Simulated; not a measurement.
# NdB6, PBE: a self-consistent calculation at fixed positions

Program: an electronic-structure code (development build), plane waves with its own PAW datasets. The cell matches entry 2311004 of the Crystallography Open Database, at 1.047 times its volume per atom.

## Input

Lengths are in Å, energies in eV and positions fractional. Keys for the starting density, mixing and convergence are left out.

```yaml
crystal:
  lattice:
    - [4.191822, 0.0, 0.0]
    - [0.0, 4.191822, 0.0]
    - [0.0, 0.0, 4.191822]
  atoms:
    - { symbol: Nd, position: [0.0, 0.0, 0.0] }
    - { symbol: B, position: [0.207, 0.5, 0.5] }
    - { symbol: B, position: [0.5, 0.207, 0.5] }
    - { symbol: B, position: [0.793, 0.5, 0.5] }
    - { symbol: B, position: [0.5, 0.793, 0.5] }
    - { symbol: B, position: [0.5, 0.5, 0.207] }
    - { symbol: B, position: [0.5, 0.5, 0.793] }
kpoints:
  mp_grid: { grid: [4, 4, 4], shift: [0.5, 0.5, 0.5] }
magnetization:
  spin_polarized: false
scf:
  occupations: { method: fermi_dirac }
  lower_state_search: "off"
hamiltonian:
  pseudopotentials: { kind: paw }
  xc: pbe
basis:
  ecutwfc: 420
```

## Result

- Free energy: -8268.3357 eV per cell, -1181.1908 eV per atom (its zero depends on the PAW datasets)
- Energy extrapolated to zero smearing: -8268.0293 eV per cell
- Valence electrons: 32
- k-points at the start of the run: 4
- Spin: not polarised

Electrons near each atom are the smooth valence density's integral over a sphere (radii in Å: Nd 1.40, B 1.15). The spheres may overlap, only waves up to 11 Å⁻¹ are summed, and the values aren't ionic charges.

| Atom | Electrons |
|---|---|
| Nd 1 | 11.45 |
| B 2 | 3.56 |
| B 3 | 3.56 |
| B 4 | 3.56 |
| B 5 | 3.56 |
| B 6 | 3.56 |
| B 7 | 3.56 |

Long-wave Fourier components of the smooth valence density, as its integral over the cell times exp(-iG·r), in electrons:

| h k l | d, Å | Re | Im |
|---|---|---|---|
| 0 0 1 | 4.192 | 1.96 | 0.00 |
| 0 1 0 | 4.192 | 1.96 | 0.00 |
| 1 0 0 | 4.192 | 1.96 | 0.00 |
| 0 1 1 | 2.964 | 7.73 | 0.00 |
| 0 1 -1 | 2.964 | 7.73 | 0.00 |
| 1 0 1 | 2.964 | 7.73 | 0.00 |
| 1 0 -1 | 2.964 | 7.73 | 0.00 |
| 1 1 0 | 2.964 | 7.73 | 0.00 |
| 1 -1 0 | 2.964 | 7.73 | 0.00 |
| 1 1 1 | 2.420 | 6.35 | 0.00 |
| 1 1 -1 | 2.420 | 6.35 | 0.00 |
| 1 -1 1 | 2.420 | 6.35 | 0.00 |
| 1 -1 -1 | 2.420 | 6.35 | 0.00 |
| 0 0 2 | 2.096 | 5.05 | 0.00 |

This state isn't known to be the ground state.
